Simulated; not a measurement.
# YGe2Mn2, r2SCAN: a self-consistent calculation at fixed positions

Program: an electronic-structure code (development build), plane waves with its own PAW datasets. The cell is a known structure type with other elements put in, then strained and with its atoms displaced. It was generated, and needn't be a real material.

## Input

Lengths are in Å, energies in eV and positions fractional. Keys for the starting density, mixing and convergence are left out.

```yaml
crystal:
  lattice:
    - [4.263586, 0.037463, -0.008667]
    - [-2.099349, 3.659423, 0.013184]
    - [-0.013807, 0.016282, 6.736212]
  atoms:
    - { symbol: "Y", position: [0.027322, 0.018004, 0.008529] }
    - { symbol: Ge, position: [0.323316, 0.663249, 0.255483] }
    - { symbol: Ge, position: [0.64771, 0.326724, 0.740176] }
    - { symbol: Mn, position: [0.350469, 0.686669, 0.627107] }
    - { symbol: Mn, position: [0.637212, 0.32456, 0.368161] }
kpoints:
  mp_grid: { grid: [5, 5, 3], shift: [0.0, 0.0, 0.0] }
magnetization:
  spin_polarized: false
scf:
  occupations: { method: tetrahedron }
  lower_state_search: "off"
hamiltonian:
  pseudopotentials: { kind: paw }
  xc: r2scan
basis:
  ecutwfc: 500
```

## Result

- Free energy: -20271.6276 eV per cell, -4054.3255 eV per atom (its zero depends on the PAW datasets)
- Valence electrons: 69
- k-points at the start of the run: 38
- Spin: not polarised

Electrons near each atom are the smooth valence density's integral over a sphere (radii in Å: Y 1.40, Ge 1.40, Mn 1.40). The spheres may overlap, only waves up to 11 Å⁻¹ are summed, and the values aren't ionic charges.

| Atom | Electrons |
|---|---|
| Y 1 | 8.76 |
| Ge 2 | 13.17 |
| Ge 3 | 13.12 |
| Mn 4 | 14.31 |
| Mn 5 | 14.33 |

Long-wave Fourier components of the smooth valence density, as the integral over the cell of the density times exp(-iG·r), in electrons:

| h k l | d, Å | Re | Im |
|---|---|---|---|
| 0 0 1 | 6.736 | -11.1 | -0.80 |
| 1 0 0 | 3.717 | -19.5 | -2.73 |
| 0 1 0 | 3.678 | -14.0 | -0.72 |
| 1 -1 0 | 3.660 | -14.4 | -1.78 |
| 0 0 2 | 3.368 | -16.0 | -1.24 |
| 1 0 -1 | 3.256 | 20.2 | 0.61 |
| 1 0 1 | 3.253 | 10.5 | -1.87 |
| 0 1 1 | 3.235 | 15.4 | 0.05 |
| 1 -1 -1 | 3.224 | 9.14 | 0.40 |
| 0 1 -1 | 3.221 | 8.98 | -1.68 |
| 1 -1 1 | 3.208 | 16.1 | 0.03 |
| 1 0 -2 | 2.497 | 26.5 | 0.39 |
| 1 0 2 | 2.494 | 0.83 | -0.82 |
| 0 1 2 | 2.490 | 27.8 | -0.56 |

This state isn't known to be the ground state. Spin polarisation was switched off, and a magnetic state may lie much lower.
